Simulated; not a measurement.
# BaPt2P2O8, PBE: a self-consistent calculation at fixed positions

Program: an electronic-structure code (development build), plane waves with its own PAW datasets. The cell is a known structure type with other elements put in, then strained and with its atoms displaced. It was generated, and needn't be a real material.

## Input

Lengths are in Å, energies in eV and positions fractional. Keys for the starting density, mixing and convergence are left out.

```yaml
crystal:
  lattice:
    - [2.421992, 4.202937, 0.020675]
    - [-2.531566, 4.2662, 0.066233]
    - [-2.568593, 1.524157, 7.942379]
  atoms:
    - { symbol: Ba, position: [0.478145, 0.041207, 0.490851] }
    - { symbol: Pt, position: [0.336131, 0.322435, 0.98969] }
    - { symbol: Pt, position: [0.683491, 0.638284, 0.040671] }
    - { symbol: P, position: [0.107259, 0.863351, 0.225959] }
    - { symbol: P, position: [0.923512, 0.180491, 0.766812] }
    - { symbol: O, position: [0.159605, 0.740535, 0.411022] }
    - { symbol: O, position: [0.892276, 0.276518, 0.594787] }
    - { symbol: O, position: [0.054946, 0.22748, 0.16706] }
    - { symbol: O, position: [0.756783, 0.905551, 0.14213] }
    - { symbol: O, position: [0.340673, 0.584934, 0.153095] }
    - { symbol: O, position: [0.961649, 0.768877, 0.843784] }
    - { symbol: O, position: [0.265149, 0.049263, 0.875675] }
    - { symbol: O, position: [0.649991, 0.417228, 0.83741] }
kpoints:
  mp_grid: { grid: [4, 5, 3], shift: [0.0, 0.5, 0.5] }
magnetization:
  spin_polarized: false
scf:
  occupations: { method: fermi_dirac }
  lower_state_search: "off"
hamiltonian:
  pseudopotentials: { kind: paw }
  xc: pbe
basis:
  ecutwfc: 420
```

## Result

- Free energy: -37040.7783 eV per cell, -2849.2906 eV per atom (its zero depends on the PAW datasets)
- Energy extrapolated to zero smearing: -37040.7053 eV per cell
- Valence electrons: 104
- k-points at the start of the run: 31
- Spin: not polarised

Electrons near each atom are the smooth valence density's integral over a sphere (radii in Å: Ba 1.40, Pt 1.40, P 1.39, O 0.95). The spheres may overlap, only waves up to 11 Å⁻¹ are summed, and the values aren't ionic charges.

| Atom | Electrons |
|---|---|
| Ba 1 | 7.30 |
| Pt 2 | 17.35 |
| Pt 3 | 17.58 |
| P 4 | 8.87 |
| P 5 | 9.32 |
| O 6 | 5.95 |
| O 7 | 6.07 |
| O 8 | 5.96 |
| O 9 | 5.83 |
| O 10 | 5.89 |
| O 11 | 5.70 |
| O 12 | 5.89 |
| O 13 | 5.87 |

Long-wave Fourier components of the smooth valence density, as its integral over the cell times exp(-iG·r), in electrons:

| h k l | d, Å | Re | Im |
|---|---|---|---|
| 0 0 1 | 7.903 | 35.8 | -3.77 |
| 0 1 1 | 4.272 | -4.01 | 0.73 |
| 1 0 0 | 4.158 | -2.73 | -2.17 |
| 1 1 0 | 4.152 | -4.16 | -2.80 |
| 0 1 0 | 4.027 | -6.32 | -1.97 |
| 1 1 1 | 4.012 | -7.43 | 1.28 |
| 1 0 -1 | 3.989 | -5.22 | -0.32 |
| 0 0 2 | 3.951 | 19.2 | -4.24 |
| 0 1 2 | 3.537 | -10.6 | 1.73 |
| 1 0 1 | 3.433 | -14.6 | 2.29 |
| 1 1 -1 | 3.412 | -15.0 | -1.14 |
| 1 1 2 | 3.190 | -25.5 | 4.17 |
| 1 0 -2 | 3.164 | -27.5 | -2.08 |
| 0 1 -1 | 3.154 | -22.5 | -0.40 |

This state isn't known to be the ground state.
